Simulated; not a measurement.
# Gd6Cl4Ge6, a composed functional: a self-consistent calculation at fixed positions

Program: an electronic-structure code (development build), plane waves with its own PAW datasets. The cell is a known structure type with other elements put in, at an estimated volume. It was generated, and needn't be a real material.

## Input

Lengths are in Å, energies in eV and positions fractional. Keys for the starting density, mixing and convergence are left out.

```yaml
crystal:
  lattice:
    - [0.0, 4.202455, 0.0]
    - [8.824961, -2.101228, 0.0]
    - [1.507065, 0.0, -10.39403]
  atoms:
    - { symbol: Gd, position: [0.38276, 0.76552, 0.49116] }
    - { symbol: Gd, position: [0.61724, 0.23448, 0.50884] }
    - { symbol: Gd, position: [0.68382, 0.36764, 0.85206] }
    - { symbol: Gd, position: [0.31618, 0.63236, 0.14794] }
    - { symbol: Gd, position: [0.46772, 0.93544, 0.83106] }
    - { symbol: Gd, position: [0.53228, 0.06456, 0.16894] }
    - { symbol: Cl, position: [0.77366, 0.54732, 0.6072] }
    - { symbol: Cl, position: [0.22634, 0.45268, 0.3928] }
    - { symbol: Ge, position: [0.0701, 0.1402, 0.95568] }
    - { symbol: Ge, position: [0.9299, 0.8598, 0.04432] }
    - { symbol: Cl, position: [0.299, 0.598, 0.87255] }
    - { symbol: Cl, position: [0.701, 0.402, 0.12745] }
    - { symbol: Ge, position: [0.97609, 0.95218, 0.61666] }
    - { symbol: Ge, position: [0.02391, 0.04782, 0.38334] }
    - { symbol: Ge, position: [0.09574, 0.19148, 0.71862] }
    - { symbol: Ge, position: [0.90426, 0.80852, 0.28138] }
kpoints:
  mp_grid: { grid: [5, 2, 2], shift: [0.5, 0.0, 0.0] }
magnetization:
  spin_polarized: false
scf:
  occupations: { method: fermi_dirac, width: 0.0265 }
  lower_state_search: standard
hamiltonian:
  pseudopotentials: { kind: paw }
  xc: { exchange: r2scan, correlation: pbe }
basis:
  ecutwfc: 500
```

## Result

- Free energy: -86195.5902 eV per cell, -5387.2244 eV per atom (its zero depends on the PAW datasets)
- Energy extrapolated to zero smearing: -86195.5641 eV per cell
- Valence electrons: 220
- k-points at the start of the run: 12
- Spin: not polarised

Electrons near each atom are the smooth valence density's integral over a sphere (radii in Å: Gd 1.40, Cl 1.28, Ge 1.40). The spheres may overlap, only waves up to 11 Å⁻¹ are summed, and the values aren't ionic charges.

| Atom | Electrons |
|---|---|
| Gd 1 | 15.77 |
| Gd 2 | 15.77 |
| Gd 3 | 15.80 |
| Gd 4 | 15.80 |
| Gd 5 | 15.84 |
| Gd 6 | 15.84 |
| Cl 7 | 6.29 |
| Cl 8 | 6.29 |
| Ge 9 | 13.19 |
| Ge 10 | 13.19 |
| Cl 11 | 6.29 |
| Cl 12 | 6.29 |
| Ge 13 | 13.12 |
| Ge 14 | 13.12 |
| Ge 15 | 13.18 |
| Ge 16 | 13.18 |

Long-wave Fourier components of the smooth valence density, as its integral over the cell times exp(-iG·r), in electrons:

| h k l | d, Å | Re | Im |
|---|---|---|---|
| 0 0 1 | 10.394 | 2.43 | 0.00 |
| 0 1 0 | 8.734 | 40.4 | 0.00 |
| 0 1 1 | 7.216 | 22.7 | 0.00 |
| 0 1 -1 | 6.259 | -29.5 | 0.00 |
| 0 0 2 | 5.197 | 8.21 | 0.00 |
| 0 1 2 | 4.777 | 12.3 | 0.00 |
| 0 2 0 | 4.367 | -1.06 | 0.00 |
| 0 2 1 | 4.250 | -0.61 | 0.00 |
| 0 1 -2 | 4.209 | -11.8 | 0.00 |
| 1 0 0 | 4.086 | 4.39 | 0.00 |
| 1 -1 0 | 4.086 | 4.39 | 0.00 |
| 1 -1 -1 | 3.847 | -4.98 | 0.00 |
| 1 0 1 | 3.847 | -4.98 | 0.00 |
| 0 2 -1 | 3.834 | 27.2 | 0.00 |

This state isn't known to be the ground state.
